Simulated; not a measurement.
# TlTiF4, a composed functional: a self-consistent calculation at fixed positions

Program: an electronic-structure code (development build), plane waves with its own PAW datasets. The cell is a known structure type with other elements put in, at an estimated volume. It was generated, and needn't be a real material.

## Input

Lengths are in Å, energies in eV and positions fractional. Keys for the starting density, mixing and convergence are left out.

```yaml
crystal:
  lattice:
    - [3.63161896, 0.0, 0.0]
    - [0.0, 3.63161896, 0.0]
    - [0.0, 0.0, 6.38280047]
  atoms:
    - { symbol: Tl, position: [0.5, 0.5, 0.5], spin: 0.0 }
    - { symbol: Ti, position: [0.0, 0.0, 0.0], spin: 1.0 }
    - { symbol: F, position: [0.5, 0.0, 0.0], spin: 0.0 }
    - { symbol: F, position: [0.0, 0.5, 0.0], spin: 0.0 }
    - { symbol: F, position: [0.0, 0.0, 0.2737], spin: 0.0 }
    - { symbol: F, position: [0.0, 0.0, 0.7263], spin: 0.0 }
kpoints:
  mp_grid: { grid: [3, 3, 2], shift: [0, 0, 0] }
magnetization:
  spin_polarized: true
scf:
  occupations: { method: fermi_dirac }
hamiltonian:
  pseudopotentials: { kind: paw }
  xc: { preset: r2scan0, exx: 0.078 }
basis:
  ecutwfc: 500
```

## Result

The hybrid ran on the mesh above. Its free energy and density were then corrected to a 5×5×3 mesh, by adding the change that an r2SCAN run showed between the two meshes.

- Free energy: -17205.4298 eV per cell, -2867.5716 eV per atom (its zero depends on the PAW datasets)
- Valence electrons: 53
- k-points at the start of the run: 6
- Spin: collinear
- Total spin moment of the cell: about 0.9 μB

Electrons near each atom are the smooth valence density's integral over a sphere (radii in Å: Tl 1.40, Ti 1.40, F 0.96). The spheres may overlap, only waves up to 11 Å⁻¹ are summed, and the values aren't ionic charges. The spin moments are the program's own, from other spheres that don't overlap.

| Atom | Electrons | Spin moment, μB |
|---|---|---|
| Tl 1 | 11.13 | 0.00 |
| Ti 2 | 13.76 | 0.53 |
| F 3 | 6.92 | 0.03 |
| F 4 | 6.92 | 0.03 |
| F 5 | 6.82 | -0.01 |
| F 6 | 6.82 | -0.01 |

Long-wave Fourier components of the smooth valence density, as its integral over the cell times exp(-iG·r), in electrons:

| h k l | d, Å | Re | Im |
|---|---|---|---|
| 0 0 1 | 6.383 | 10.7 | 0.00 |
| 0 1 0 | 3.632 | 11.9 | 0.00 |
| 1 0 0 | 3.632 | 11.9 | 0.00 |
| 0 0 2 | 3.191 | 15.5 | 0.00 |
| 0 1 1 | 3.156 | 13.1 | 0.00 |
| 0 1 -1 | 3.156 | 13.1 | 0.00 |
| 1 0 1 | 3.156 | 13.1 | 0.00 |
| 1 0 -1 | 3.156 | 13.1 | 0.00 |
| 1 1 0 | 2.568 | 12.1 | 0.00 |
| 1 -1 0 | 2.568 | 12.1 | 0.00 |
| 0 1 2 | 2.397 | -8.44 | 0.00 |
| 0 1 -2 | 2.397 | -8.44 | 0.00 |
| 1 0 2 | 2.397 | -8.44 | 0.00 |
| 1 0 -2 | 2.397 | -8.44 | 0.00 |

This state isn't known to be the ground state. A hybrid can settle in a wrong state on a partly filled d or f shell, so these values are doubtful.
